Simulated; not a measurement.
# Ga2Na2P4K4, a composed functional: a self-consistent calculation at fixed positions

Program: an electronic-structure code (development build), plane waves with its own PAW datasets. The cell matches entry 8104512 of the Crystallography Open Database, at 0.971 times its volume per atom.

## Input

Lengths are in Å, energies in eV and positions fractional. Keys for the starting density, mixing and convergence are left out.

```yaml
crystal:
  lattice:
    - [0.0, 0.0, 6.337994]
    - [6.547907, 0.0, 0.0]
    - [3.273954, 7.173687, -3.168997]
  atoms:
    - { symbol: Ga, position: [0.75, 0.5, 0.0] }
    - { symbol: Ga, position: [0.25, 0.5, 0.0] }
    - { symbol: Na, position: [0.25, 0.0, 0.0] }
    - { symbol: Na, position: [0.75, 0.0, 0.0] }
    - { symbol: P, position: [0.59198, 0.60648, 0.18396] }
    - { symbol: P, position: [0.40802, 0.39352, 0.81604] }
    - { symbol: P, position: [0.90802, 0.79044, 0.81604] }
    - { symbol: P, position: [0.09198, 0.20956, 0.18396] }
    - { symbol: K, position: [0.82476, 0.41737, 0.64952] }
    - { symbol: K, position: [0.17524, 0.58263, 0.35048] }
    - { symbol: K, position: [0.67524, 0.06689, 0.35048] }
    - { symbol: K, position: [0.32476, 0.93311, 0.64952] }
kpoints:
  mp_grid: { grid: [3, 3, 3], shift: [0.0, 0.0, 0.5] }
magnetization:
  spin_polarized: false
scf:
  occupations: { method: fermi_dirac }
  lower_state_search: "off"
hamiltonian:
  pseudopotentials: { kind: paw }
  xc: { exchange: slater, correlation: pbe }
basis:
  ecutwfc: 420
```

## Result

- Free energy: -19005.9765 eV per cell, -1583.8314 eV per atom (its zero depends on the PAW datasets)
- Energy extrapolated to zero smearing: -19005.9758 eV per cell
- Valence electrons: 100
- k-points at the start of the run: 8
- Spin: not polarised

Electrons near each atom are the smooth valence density's integral over a sphere (radii in Å: Ga 1.40, Na 1.40, P 1.39, K 1.40). The spheres may overlap, only waves up to 11 Å⁻¹ are summed, and the values aren't ionic charges.

| Atom | Electrons |
|---|---|
| Ga 1 | 12.18 |
| Ga 2 | 12.18 |
| Na 3 | 8.41 |
| Na 4 | 8.41 |
| P 5 | 4.40 |
| P 6 | 4.40 |
| P 7 | 4.40 |
| P 8 | 4.40 |
| K 9 | 7.83 |
| K 10 | 7.83 |
| K 11 | 7.83 |
| K 12 | 7.83 |

Long-wave Fourier components of the smooth valence density, as its integral over the cell times exp(-iG·r), in electrons:

| h k l | d, Å | Re | Im |
|---|---|---|---|
| 0 0 1 | 7.174 | 29.2 | 0.00 |
| 0 1 0 | 5.957 | -10.6 | 0.00 |
| 0 1 1 | 5.957 | -10.6 | 0.00 |
| 0 1 2 | 3.862 | -6.11 | 0.00 |
| 0 1 -1 | 3.862 | -6.11 | 0.00 |
| 1 1 1 | 3.845 | 9.84 | 0.00 |
| 1 1 -1 | 3.845 | -9.84 | 0.00 |
| 1 -1 0 | 3.845 | -9.84 | 0.00 |
| 1 -1 -2 | 3.845 | 9.84 | 0.00 |
| 0 0 2 | 3.587 | 20.1 | 0.00 |
| 0 2 1 | 3.274 | 4.36 | 0.00 |
| 2 0 -1 | 3.169 | -2.86 | 0.00 |
| 0 2 0 | 2.978 | 40.7 | 0.00 |
| 0 2 2 | 2.978 | 40.7 | 0.00 |

This state isn't known to be the ground state.
